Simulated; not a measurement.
# F8Sn4, r2SCAN: a self-consistent calculation at fixed positions

Program: an electronic-structure code (development build), plane waves with its own PAW datasets. The cell is a crystal's, with a point defect. It was generated, and needn't be a real material.

## Input

Lengths are in Å, energies in eV and positions fractional. Keys for the starting density, mixing and convergence are left out.

```yaml
crystal:
  lattice:
    - [5.169084, -0.006827, -0.005895]
    - [-0.007033, 5.323936, 0.008921]
    - [-0.010017, 0.014716, 8.782863]
  atoms:
    - { symbol: F, position: [0.515016, 0.216021, 0.987556] }
    - { symbol: F, position: [0.982661, 0.872917, 0.506328] }
    - { symbol: Sn, position: [0.094404, 0.384324, 0.998937] }
    - { symbol: F, position: [0.463778, 0.664112, 0.499024] }
    - { symbol: Sn, position: [0.275654, 0.040267, 0.143852] }
    - { symbol: Sn, position: [0.196646, 0.986226, 0.62737] }
    - { symbol: Sn, position: [0.750558, 0.458158, 0.873325] }
    - { symbol: F, position: [0.71208, 0.515644, 0.376503] }
    - { symbol: F, position: [0.427272, 0.149057, 0.381779] }
    - { symbol: F, position: [0.136651, 0.784806, 0.876625] }
    - { symbol: F, position: [0.892617, 0.336838, 0.63144] }
    - { symbol: F, position: [0.606636, 0.713603, 0.09829] }
kpoints:
  mp_grid: { grid: [4, 4, 2], shift: [0.0, 0.0, 0.0] }
magnetization:
  spin_polarized: false
scf:
  occupations: { method: fermi_dirac }
  lower_state_search: "off"
hamiltonian:
  pseudopotentials: { kind: paw }
  xc: r2scan
total_charge: -1
basis:
  ecutwfc: 500
```

## Result

- Free energy: -30614.4045 eV per cell, -2551.2004 eV per atom (its zero depends on the PAW datasets)
- Energy extrapolated to zero smearing: -30614.3220 eV per cell
- Valence electrons: 113
- k-points at the start of the run: 20
- Spin: not polarised

Electrons near each atom are the smooth valence density's integral over a sphere (radii in Å: F 0.96, Sn 1.40). The spheres may overlap, only waves up to 11 Å⁻¹ are summed, and the values aren't ionic charges.

| Atom | Electrons |
|---|---|
| F 1 | 6.82 |
| F 2 | 6.95 |
| Sn 3 | 12.83 |
| F 4 | 6.55 |
| Sn 5 | 12.20 |
| Sn 6 | 12.98 |
| Sn 7 | 12.64 |
| F 8 | 6.50 |
| F 9 | 6.63 |
| F 10 | 6.69 |
| F 11 | 6.65 |
| F 12 | 6.65 |

Long-wave Fourier components of the smooth valence density, as its integral over the cell times exp(-iG·r), in electrons:

| h k l | d, Å | Re | Im |
|---|---|---|---|
| 0 0 1 | 8.783 | 9.59 | 5.46 |
| 0 1 0 | 5.324 | -1.08 | -5.72 |
| 1 0 0 | 5.169 | 1.69 | -9.98 |
| 0 1 1 | 4.559 | -12.1 | -16.9 |
| 0 1 -1 | 4.546 | -12.0 | -4.59 |
| 1 0 -1 | 4.459 | 3.32 | -20.0 |
| 1 0 1 | 4.450 | -3.32 | 15.7 |
| 0 0 2 | 4.391 | 28.6 | -2.55 |
| 1 -1 0 | 3.713 | -0.49 | -32.6 |
| 1 1 0 | 3.704 | -1.01 | -33.3 |
| 1 -1 -1 | 3.425 | -10.5 | 13.0 |
| 1 -1 1 | 3.416 | -6.15 | -8.25 |
| 1 1 1 | 3.414 | -13.6 | 17.6 |
| 1 1 -1 | 3.412 | -18.2 | -13.5 |

This state isn't known to be the ground state.
